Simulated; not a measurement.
# Sb2EuMn2, r2SCAN: a self-consistent calculation at fixed positions

Program: an electronic-structure code (development build), plane waves with its own PAW datasets. The cell is a known structure type with other elements put in, at an estimated volume. It was generated, and needn't be a real material.

## Input

Lengths are in Å, energies in eV and positions fractional. Keys for the starting density, mixing and convergence are left out.

```yaml
crystal:
  lattice:
    - [2.2641743, 3.92166453, 0.0]
    - [-2.2641743, 3.92166453, 0.0]
    - [0.0, 0.0, 7.63175127]
  atoms:
    - { symbol: Sb, position: [0.3333, 0.3334, 0.26] }
    - { symbol: Sb, position: [0.6667, 0.6666, 0.74] }
    - { symbol: Eu, position: [0.0, 0.0, 0.0] }
    - { symbol: Mn, position: [0.3333, 0.3334, 0.62] }
    - { symbol: Mn, position: [0.6667, 0.6666, 0.38] }
kpoints:
  mp_grid: { grid: [5, 5, 3], shift: [0.0, 0.0, 0.5] }
magnetization:
  spin_polarized: false
scf:
  occupations: { method: gaussian, width: 0.0497 }
  lower_state_search: standard
hamiltonian:
  pseudopotentials: { kind: paw }
  xc: r2scan
basis:
  ecutwfc: 500
```

## Result

- Free energy: -29576.4453 eV per cell, -5915.2891 eV per atom (its zero depends on the PAW datasets)
- Energy extrapolated to zero smearing: -29576.4364 eV per cell
- Valence electrons: 77
- k-points at the start of the run: 24
- Spin: not polarised

Electrons near each atom are the smooth valence density's integral over a sphere (radii in Å: Sb 1.40, Eu 1.40, Mn 1.40). The spheres may overlap, only waves up to 11 Å⁻¹ are summed, and the values aren't ionic charges.

| Atom | Electrons |
|---|---|
| Sb 1 | 13.21 |
| Sb 2 | 13.21 |
| Eu 3 | 14.63 |
| Mn 4 | 14.10 |
| Mn 5 | 14.10 |

Long-wave Fourier components of the smooth valence density, as its integral over the cell times exp(-iG·r), in electrons:

| h k l | d, Å | Re | Im |
|---|---|---|---|
| 0 0 1 | 7.632 | -7.06 | 0.00 |
| 0 1 0 | 3.922 | -11.0 | 0.00 |
| 1 0 0 | 3.922 | -11.0 | 0.00 |
| 1 1 0 | 3.922 | -11.0 | 0.00 |
| 0 0 2 | 3.816 | -8.13 | 0.00 |
| 0 1 1 | 3.488 | 15.8 | 0.00 |
| 0 1 -1 | 3.488 | 23.4 | 0.00 |
| 1 0 1 | 3.488 | 15.8 | 0.00 |
| 1 0 -1 | 3.488 | 23.4 | 0.00 |
| 1 1 1 | 3.488 | 23.4 | 0.00 |
| 1 1 -1 | 3.488 | 15.8 | 0.00 |
| 0 1 2 | 2.735 | 1.31 | 0.00 |
| 0 1 -2 | 2.735 | 31.4 | 0.00 |
| 1 0 2 | 2.735 | 1.29 | 0.00 |

This state isn't known to be the ground state.
